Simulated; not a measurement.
# Mn2Cr4O8, RPBE: a self-consistent calculation at fixed positions

Program: an electronic-structure code (development build), plane waves with its own PAW datasets. The cell is a known structure type with other elements put in, at an estimated volume. It was generated, and needn't be a real material.

## Input

Lengths are in Å, energies in eV and positions fractional. Keys for the starting density, mixing and convergence are left out.

```yaml
crystal:
  lattice:
    - [0.0, 4.16621921, 4.16621921]
    - [4.16621921, 0.0, 4.16621921]
    - [4.16621921, 4.16621921, 0.0]
  atoms:
    - { symbol: Mn, position: [0.125, 0.125, 0.125] }
    - { symbol: Mn, position: [0.875, 0.875, 0.875] }
    - { symbol: Cr, position: [0.5, 0.5, 0.5] }
    - { symbol: Cr, position: [0.0, 0.5, 0.5] }
    - { symbol: Cr, position: [0.5, 0.5, 0.0] }
    - { symbol: Cr, position: [0.5, 0.0, 0.5] }
    - { symbol: O, position: [0.2615, 0.2615, 0.2615] }
    - { symbol: O, position: [0.2845, 0.7385, 0.7385] }
    - { symbol: O, position: [0.2615, 0.2615, 0.7155] }
    - { symbol: O, position: [0.7385, 0.2845, 0.7385] }
    - { symbol: O, position: [0.7155, 0.2615, 0.2615] }
    - { symbol: O, position: [0.7385, 0.7385, 0.7385] }
    - { symbol: O, position: [0.2615, 0.7155, 0.2615] }
    - { symbol: O, position: [0.7385, 0.7385, 0.2845] }
kpoints:
  mp_grid: { grid: [4, 4, 4], shift: [0.0, 0.0, 0.0] }
magnetization:
  spin_polarized: false
scf:
  occupations: { method: fermi_dirac }
  lower_state_search: "off"
hamiltonian:
  pseudopotentials: { kind: paw }
  xc: rpbe
basis:
  ecutwfc: 420
```

## Result

- Free energy: -25887.0091 eV per cell, -1849.0721 eV per atom (its zero depends on the PAW datasets)
- Energy extrapolated to zero smearing: -25886.6233 eV per cell
- Valence electrons: 134
- k-points at the start of the run: 8
- Spin: not polarised

Electrons near each atom are the smooth valence density's integral over a sphere (radii in Å: Mn 1.40, Cr 1.40, O 0.95). The spheres may overlap, only waves up to 11 Å⁻¹ are summed, and the values aren't ionic charges.

| Atom | Electrons |
|---|---|
| Mn 1 | 14.79 |
| Mn 2 | 14.79 |
| Cr 3 | 14.17 |
| Cr 4 | 14.17 |
| Cr 5 | 14.17 |
| Cr 6 | 14.17 |
| O 7 | 5.74 |
| O 8 | 5.74 |
| O 9 | 5.74 |
| O 10 | 5.74 |
| O 11 | 5.74 |
| O 12 | 5.74 |
| O 13 | 5.74 |
| O 14 | 5.74 |

Long-wave Fourier components of the smooth valence density, as its integral over the cell times exp(-iG·r), in electrons:

| h k l | d, Å | Re | Im |
|---|---|---|---|
| 0 0 1 | 4.811 | -9.99 | 0.00 |
| 0 1 0 | 4.811 | -9.99 | 0.00 |
| 1 0 0 | 4.811 | -9.99 | 0.00 |
| 1 1 1 | 4.811 | 9.99 | 0.00 |
| 0 1 -1 | 2.946 | 21.2 | 0.00 |
| 1 0 -1 | 2.946 | 21.2 | 0.00 |
| 1 1 2 | 2.946 | -21.2 | 0.00 |
| 1 2 1 | 2.946 | -21.2 | 0.00 |
| 1 -1 0 | 2.946 | 21.2 | 0.00 |
| 2 1 1 | 2.946 | -21.2 | 0.00 |
| 0 1 2 | 2.512 | -28.4 | 0.00 |
| 0 2 1 | 2.512 | -28.4 | 0.00 |
| 1 0 2 | 2.512 | -28.4 | 0.00 |
| 1 1 -1 | 2.512 | 28.4 | 0.00 |

This state isn't known to be the ground state.
